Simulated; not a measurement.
# TaS4Ag, r2SCAN: a self-consistent calculation at fixed positions

Program: an electronic-structure code (development build), plane waves with its own PAW datasets. The system is an isolated atom, molecule or cluster in a periodic box.

## Input

Lengths are in Å, energies in eV and positions fractional. Keys for the starting density, mixing and convergence are left out.

```yaml
crystal:
  lattice:
    - [12.836096, 0.0, 0.0]
    - [0.0, 12.836096, 0.0]
    - [0.0, 0.0, 12.836096]
  atoms:
    - { symbol: Ta, position: [0.5, 0.5, 0.5] }
    - { symbol: S, position: [0.403612526, 0.603466326, 0.398760947] }
    - { symbol: S, position: [0.596387474, 0.396533674, 0.398760947] }
    - { symbol: S, position: [0.596387474, 0.603466326, 0.601239053] }
    - { symbol: S, position: [0.403612526, 0.396533674, 0.601239053] }
    - { symbol: Ag, position: [0.27288531, 0.5, 0.5] }
kpoints:
  mp_grid: { grid: [1, 1, 1], shift: [0.0, 0.0, 0.0] }
magnetization:
  spin_polarized: false
scf:
  occupations: { method: fermi_dirac }
  lower_state_search: "off"
hamiltonian:
  pseudopotentials: { kind: paw }
  xc: r2scan
basis:
  ecutwfc: 500
```

## Result

- Free energy: -21170.8403 eV per cell, -3528.4734 eV per atom (its zero depends on the PAW datasets)
- Energy extrapolated to zero smearing: -21170.6557 eV per cell
- Valence electrons: 56
- k-points at the start of the run: 1
- Spin: not polarised

Electrons near each atom are the smooth valence density's integral over a sphere (radii in Å: Ta 1.40, S 1.32, Ag 1.40). The spheres may overlap, only waves up to 11 Å⁻¹ are summed, and the values aren't ionic charges.

| Atom | Electrons |
|---|---|
| Ta 1 | 11.70 |
| S 2 | 5.35 |
| S 3 | 5.23 |
| S 4 | 5.23 |
| S 5 | 5.35 |
| Ag 6 | 17.92 |

Long-wave Fourier components of the smooth valence density, as its integral over the cell times exp(-iG·r), in electrons:

| h k l | d, Å | Re | Im |
|---|---|---|---|
| 0 0 1 | 12.836 | -49.2 | 0.00 |
| 0 1 0 | 12.836 | -49.0 | 0.00 |
| 1 0 0 | 12.836 | -34.2 | -18.1 |
| 0 1 1 | 9.076 | 43.8 | 0.00 |
| 0 1 -1 | 9.076 | 43.7 | 0.00 |
| 1 0 1 | 9.076 | 29.1 | 17.6 |
| 1 0 -1 | 9.076 | 29.1 | 17.6 |
| 1 1 0 | 9.076 | 29.0 | 17.6 |
| 1 -1 0 | 9.076 | 29.0 | 17.6 |
| 1 1 1 | 7.411 | -25.0 | -21.6 |
| 1 1 -1 | 7.411 | -25.0 | -12.8 |
| 1 -1 1 | 7.411 | -25.0 | -12.8 |
| 1 -1 -1 | 7.411 | -25.0 | -21.6 |
| 0 0 2 | 6.418 | 33.7 | 0.00 |

This state isn't known to be the ground state.
